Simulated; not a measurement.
# O2NaTl, a composed functional: a self-consistent calculation at fixed positions

Program: an electronic-structure code (development build), plane waves with its own PAW datasets. The cell matches entry 1538285 of the Crystallography Open Database, at 1.022 times its volume per atom.

## Input

Lengths are in Å, energies in eV and positions fractional. Keys for the starting density, mixing and convergence are left out.

```yaml
crystal:
  lattice:
    - [1.687449, 2.922742, 0.0]
    - [-1.687449, 2.922742, 0.0]
    - [0.0, -1.948495, 5.540876]
  atoms:
    - { symbol: O, position: [0.25, 0.25, 0.75] }
    - { symbol: O, position: [0.75, 0.75, 0.25] }
    - { symbol: Na, position: [0.5, 0.5, 0.5] }
    - { symbol: Tl, position: [0.0, 0.0, 0.0] }
kpoints:
  mp_grid: { grid: [4, 4, 2], shift: [0, 0, 0] }
magnetization:
  spin_polarized: false
scf:
  occupations: { method: fermi_dirac }
hamiltonian:
  pseudopotentials: { kind: paw }
  xc:
    exchange: hjs_pbesol
    correlation: pbesol
    exx: { coeff: 0.205, omega: 0.177 }
basis:
  ecutwfc: 420
```

## Result

The hybrid ran on the mesh above. Its free energy and density were then corrected to a 6×6×3 mesh, by adding the change that a PBEsol run showed between the two meshes.

- Free energy: -13931.8243 eV per cell, -3482.9561 eV per atom (its zero depends on the PAW datasets)
- Valence electrons: 34
- k-points at the start of the run: 14
- Spin: not polarised

Electrons near each atom are the smooth valence density's integral over a sphere (radii in Å: O 0.95, Na 1.40, Tl 1.40). The spheres may overlap, only waves up to 11 Å⁻¹ are summed, and the values aren't ionic charges.

| Atom | Electrons |
|---|---|
| O 1 | 5.54 |
| O 2 | 5.54 |
| Na 3 | 8.46 |
| Tl 4 | 11.15 |

Long-wave Fourier components of the smooth valence density, as its integral over the cell times exp(-iG·r), in electrons:

| h k l | d, Å | Re | Im |
|---|---|---|---|
| 0 0 1 | 5.541 | 2.38 | 0.00 |
| 0 1 0 | 2.879 | 0.03 | 0.00 |
| 1 0 0 | 2.879 | 0.03 | 0.00 |
| 1 1 -1 | 2.879 | 0.03 | 0.00 |
| 0 0 2 | 2.770 | 4.29 | 0.00 |
| 0 1 -1 | 2.757 | 4.25 | 0.00 |
| 1 0 -1 | 2.757 | 4.25 | 0.00 |
| 1 1 0 | 2.757 | 4.25 | 0.00 |
| 0 1 1 | 2.391 | 18.7 | 0.00 |
| 1 0 1 | 2.391 | 18.7 | 0.00 |
| 1 1 -2 | 2.391 | 18.7 | 0.00 |
| 0 1 -2 | 2.195 | -1.09 | 0.00 |
| 1 0 -2 | 2.195 | -1.09 | 0.00 |
| 1 1 1 | 2.195 | -1.09 | 0.00 |

This state isn't known to be the ground state.
